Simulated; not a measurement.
# Y2Te2Ge2, a composed functional: a self-consistent calculation at fixed positions

Program: an electronic-structure code (development build), plane waves with its own PAW datasets. The cell is a known structure type with other elements put in, then strained and with its atoms displaced. It was generated, and needn't be a real material.

## Input

Lengths are in Å, energies in eV and positions fractional. Keys for the starting density, mixing and convergence are left out.

```yaml
crystal:
  lattice:
    - [-0.107073, 4.014358, 0.078421]
    - [4.35624, -0.107073, 0.223586]
    - [1.642166, 1.784439, -8.707692]
  atoms:
    - { symbol: "Y", position: [0.222541, 0.132068, 0.752183] }
    - { symbol: "Y", position: [0.880006, 0.936352, 0.258639] }
    - { symbol: Te, position: [0.339259, 0.350179, 0.378681] }
    - { symbol: Te, position: [0.696591, 0.684768, 0.61942] }
    - { symbol: Ge, position: [0.455429, 0.956149, 0.039326] }
    - { symbol: Ge, position: [0.060574, 0.561988, 0.977839] }
kpoints:
  mp_grid: { grid: [5, 4, 2], shift: [0.0, 0.5, 0.5] }
magnetization:
  spin_polarized: false
scf:
  occupations: { method: fermi_dirac }
  lower_state_search: "off"
hamiltonian:
  pseudopotentials: { kind: paw }
  xc: { exchange: slater, correlation: lda }
basis:
  ecutwfc: 420
```

## Result

- Free energy: -29581.5910 eV per cell, -4930.2652 eV per atom (its zero depends on the PAW datasets)
- Energy extrapolated to zero smearing: -29581.5395 eV per cell
- Valence electrons: 82
- k-points at the start of the run: 20
- Spin: not polarised

Electrons near each atom are the smooth valence density's integral over a sphere (radii in Å: Y 1.40, Te 1.40, Ge 1.40). The spheres may overlap, only waves up to 11 Å⁻¹ are summed, and the values aren't ionic charges.

| Atom | Electrons |
|---|---|
| Y 1 | 8.89 |
| Y 2 | 8.94 |
| Te 3 | 14.21 |
| Te 4 | 14.20 |
| Ge 5 | 12.99 |
| Ge 6 | 12.84 |

Long-wave Fourier components of the smooth valence density, as its integral over the cell times exp(-iG·r), in electrons:

| h k l | d, Å | Re | Im |
|---|---|---|---|
| 0 0 1 | 8.816 | 3.98 | -1.54 |
| 0 0 2 | 4.408 | 7.84 | -1.28 |
| 0 1 0 | 4.316 | 0.18 | 6.29 |
| 0 1 1 | 4.107 | 2.46 | 1.68 |
| 1 0 0 | 3.945 | -4.21 | -8.12 |
| 1 0 1 | 3.873 | 3.75 | -6.33 |
| 0 1 -1 | 3.681 | 13.6 | 9.81 |
| 1 0 -1 | 3.379 | 9.11 | -9.62 |
| 0 1 2 | 3.322 | 7.60 | -0.13 |
| 1 0 2 | 3.247 | 12.4 | 1.62 |
| 1 -1 0 | 3.025 | 8.78 | -1.23 |
| 0 0 3 | 2.939 | 28.1 | -2.39 |
| 1 -1 1 | 2.900 | -26.7 | 0.18 |
| 0 1 -2 | 2.891 | -24.7 | 15.6 |

This state isn't known to be the ground state.
